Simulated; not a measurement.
# Ge2Gd2Ti2, PBE with spin-orbit coupling: a self-consistent calculation at fixed positions

Program: an electronic-structure code (development build), plane waves with its own PAW datasets. The cell is strained, with displaced atoms. It was generated, and needn't be a real material.

## Input

Lengths are in Å, energies in eV and positions fractional. Keys for the starting density, mixing and convergence are left out.

```yaml
crystal:
  lattice:
    - [-0.009565, 4.113138, 0.003788]
    - [4.175463, -0.009565, 0.020015]
    - [2.045054, 2.044614, -7.95046]
  atoms:
    - { symbol: Ge, position: [0.080877, 0.098335, 0.789154] }
    - { symbol: Ge, position: [0.839877, 0.865528, 0.279269] }
    - { symbol: Gd, position: [0.355893, 0.267584, 0.362462], spin: 7, spin_axis: [0.24173, 0.24168, -0.93976] }
    - { symbol: Gd, position: [0.693719, 0.640574, 0.659161], spin: 7, spin_axis: [0.24173, 0.24168, -0.93976] }
    - { symbol: Ti, position: [0.494592, 0.970006, 0.990618], spin: 1, spin_axis: [0.24173, 0.24168, -0.93976] }
    - { symbol: Ti, position: [0.01702, 0.493351, 0.010681], spin: 1, spin_axis: [0.24173, 0.24168, -0.93976] }
kpoints:
  mp_grid: { grid: [5, 5, 3], shift: [0.0, 0.0, 0.0] }
magnetization:
  noncollinear: true
  spin_orbit: true
scf:
  occupations: { method: fermi_dirac }
hamiltonian:
  pseudopotentials: { kind: paw_fr }
  xc: pbe
basis:
  ecutwfc: 420
```

## Result

- Free energy: -32277.6640 eV per cell, -5379.6107 eV per atom (its zero depends on the PAW datasets)
- Energy extrapolated to zero smearing: -32277.5738 eV per cell
- Valence electrons: 88
- k-points at the start of the run: 75
- Spin: spinor wavefunctions
- Total spin moment of the cell: about (0.1, 3.6, -16.7) μB

Electrons near each atom are the smooth valence density's integral over a sphere (radii in Å: Ge 1.40, Gd 1.40, Ti 1.40). The spheres may overlap, only waves up to 11 Å⁻¹ are summed, and the values aren't ionic charges. The spin moments are the program's own, under a smooth weight round each atom that overlaps its neighbours', so an atom can show some of a neighbour's spin and they needn't add up to the total.

| Atom | Electrons | Spin moment (x, y, z), μB |
|---|---|---|
| Ge 1 | 13.17 | 0.00, 0.00, 0.01 |
| Ge 2 | 13.04 | 0.00, 0.00, 0.02 |
| Gd 3 | 15.74 | 0.05, 1.44, -6.61 |
| Gd 4 | 15.71 | 0.06, 1.44, -6.63 |
| Ti 5 | 10.86 | 0.00, 0.13, -0.64 |
| Ti 6 | 10.75 | 0.01, 0.15, -0.71 |

Long-wave Fourier components of the smooth valence density, as its integral over the cell times exp(-iG·r), in electrons:

| h k l | d, Å | Re | Im |
|---|---|---|---|
| 0 0 1 | 7.962 | 3.40 | 1.05 |
| 0 1 0 | 4.048 | 6.86 | 0.34 |
| 0 1 1 | 4.029 | 2.36 | -2.05 |
| 1 0 0 | 3.984 | 3.33 | 4.73 |
| 0 0 2 | 3.981 | -10.2 | 10.3 |
| 1 0 1 | 3.981 | 5.48 | 0.52 |
| 0 1 -1 | 3.297 | 7.83 | 3.51 |
| 0 1 2 | 3.267 | 7.88 | 10.9 |
| 1 0 -1 | 3.254 | 9.78 | -8.14 |
| 1 0 2 | 3.248 | 6.89 | -6.78 |
| 1 -1 0 | 2.937 | 23.2 | -3.93 |
| 1 1 1 | 2.923 | 25.4 | 3.10 |
| 1 -1 1 | 2.760 | -23.7 | 8.42 |
| 1 1 0 | 2.751 | -23.5 | -2.08 |

This state isn't known to be the ground state.
